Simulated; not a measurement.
# ScB2, PBE: a self-consistent calculation at fixed positions

Program: an electronic-structure code (development build), plane waves with its own PAW datasets. The cell is strained, with displaced atoms. It was generated, and needn't be a real material.

## Input

Lengths are in Å, energies in eV and positions fractional. Keys for the starting density, mixing and convergence are left out.

```yaml
crystal:
  lattice:
    - [1.566147, 2.68752, -0.005435]
    - [-1.560396, 2.6842, -0.003227]
    - [-0.002468, -0.005588, 3.503482]
  atoms:
    - { symbol: Sc, position: [0.044448, 0.00354, 0.009316] }
    - { symbol: B, position: [0.343356, 0.306343, 0.518762] }
    - { symbol: B, position: [0.652213, 0.621927, 0.511915] }
kpoints:
  mp_grid: { grid: [7, 7, 5], shift: [0.0, 0.5, 0.5] }
magnetization:
  spin_polarized: false
scf:
  occupations: { method: gaussian, width: 0.2884 }
  lower_state_search: "off"
hamiltonian:
  pseudopotentials: { kind: paw }
  xc: pbe
basis:
  ecutwfc: 420
```

## Result

- Free energy: -2449.8327 eV per cell, -816.6109 eV per atom (its zero depends on the PAW datasets)
- Energy extrapolated to zero smearing: -2449.8119 eV per cell
- Valence electrons: 17
- k-points at the start of the run: 123
- Spin: not polarised

Electrons near each atom are the smooth valence density's integral over a sphere (radii in Å: Sc 1.40, B 1.15). The spheres may overlap, only waves up to 11 Å⁻¹ are summed, and the values aren't ionic charges.

| Atom | Electrons |
|---|---|
| Sc 1 | 10.01 |
| B 2 | 3.26 |
| B 3 | 3.26 |

Long-wave Fourier components of the smooth valence density, as its integral over the cell times exp(-iG·r), in electrons:

| h k l | d, Å | Re | Im |
|---|---|---|---|
| 0 0 1 | 3.503 | 3.71 | -0.08 |
| 1 0 0 | 2.705 | 4.16 | -1.63 |
| 0 1 0 | 2.700 | 4.46 | -0.44 |
| 1 1 0 | 2.686 | 4.62 | -1.95 |
| 1 0 -1 | 2.144 | 5.12 | -0.88 |
| 0 1 -1 | 2.139 | 5.14 | 0.41 |
| 0 1 1 | 2.138 | 5.21 | -0.25 |
| 1 0 1 | 2.138 | 5.01 | -1.53 |
| 1 1 -1 | 2.135 | 4.81 | -0.88 |
| 1 1 1 | 2.128 | 4.61 | -1.48 |
| 0 0 2 | 1.752 | 3.76 | -0.49 |
| 1 -1 0 | 1.563 | 2.70 | -0.70 |
| 2 1 0 | 1.555 | 2.25 | -1.39 |
| 1 2 0 | 1.552 | 2.51 | -0.78 |

This state isn't known to be the ground state.
